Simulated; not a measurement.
# Te2Ti2, r2SCAN: a self-consistent calculation at fixed positions

Program: an electronic-structure code (development build), plane waves with its own PAW datasets. The cell is a slab in vacuum. It was generated, and needn't be a real material.

## Input

Lengths are in Å, energies in eV and positions fractional. Keys for the starting density, mixing and convergence are left out.

```yaml
crystal:
  lattice:
    - [3.87404, 0.0, 0.0]
    - [-1.934614, 3.430403, 0.0]
    - [0.0, 0.0, 21.73799392]
  atoms:
    - { symbol: Te, position: [0.953557, 0.989671, 0.53762816] }
    - { symbol: Te, position: [0.993465, 0.986564, 0.39102044] }
    - { symbol: Ti, position: [0.328207, 0.639737, 0.60897956], spin: 1.0 }
    - { symbol: Ti, position: [0.656369, 0.322071, 0.46274381], spin: 1.0 }
kpoints:
  mp_grid: { grid: [5, 5, 1], shift: [0.0, 0.5, 0.0] }
magnetization:
  spin_polarized: true
scf:
  occupations: { method: fermi_dirac }
hamiltonian:
  pseudopotentials: { kind: paw }
  xc: r2scan
efield:
  axis: 3
  dipole_correction: true
basis:
  ecutwfc: 500
```

## Result

- Free energy: -18998.5387 eV per cell, -4749.6347 eV per atom (its zero depends on the PAW datasets)
- Energy extrapolated to zero smearing: -18998.4966 eV per cell
- Valence electrons: 56
- k-points at the start of the run: 13
- Spin: collinear
- Total spin moment of the cell: about 2.0 μB

Electrons near each atom are the smooth valence density's integral over a sphere (radii in Å: Te 1.40, Ti 1.40). The spheres may overlap, only waves up to 11 Å⁻¹ are summed, and the values aren't ionic charges. The spin moments are the program's own, from other spheres that don't overlap.

| Atom | Electrons | Spin moment, μB |
|---|---|---|
| Te 1 | 14.43 | -0.01 |
| Te 2 | 14.21 | 0.04 |
| Ti 3 | 10.70 | 1.69 |
| Ti 4 | 10.87 | -0.47 |

Long-wave Fourier components of the smooth valence density, as its integral over the cell times exp(-iG·r), in electrons:

| h k l | d, Å | Re | Im |
|---|---|---|---|
| 0 0 1 | 21.738 | -48.3 | -1.58 |
| 0 0 2 | 10.869 | 29.1 | 1.99 |
| 0 0 3 | 7.246 | -7.44 | -0.76 |
| 0 0 4 | 5.434 | -7.78 | -1.51 |
| 0 0 5 | 4.348 | 12.4 | 3.64 |
| 0 0 6 | 3.623 | -8.13 | -4.64 |
| 0 1 0 | 3.430 | 12.3 | 0.44 |
| 0 1 1 | 3.389 | -15.9 | -5.56 |
| 0 1 -1 | 3.389 | -5.72 | 7.39 |
| 1 0 0 | 3.374 | 12.1 | 3.11 |
| 1 -1 0 | 3.372 | 13.5 | 2.32 |
| 1 0 1 | 3.334 | -4.97 | -9.72 |
| 1 0 -1 | 3.334 | -15.8 | 1.25 |
| 1 -1 1 | 3.333 | -18.5 | -5.99 |

This state isn't known to be the ground state.
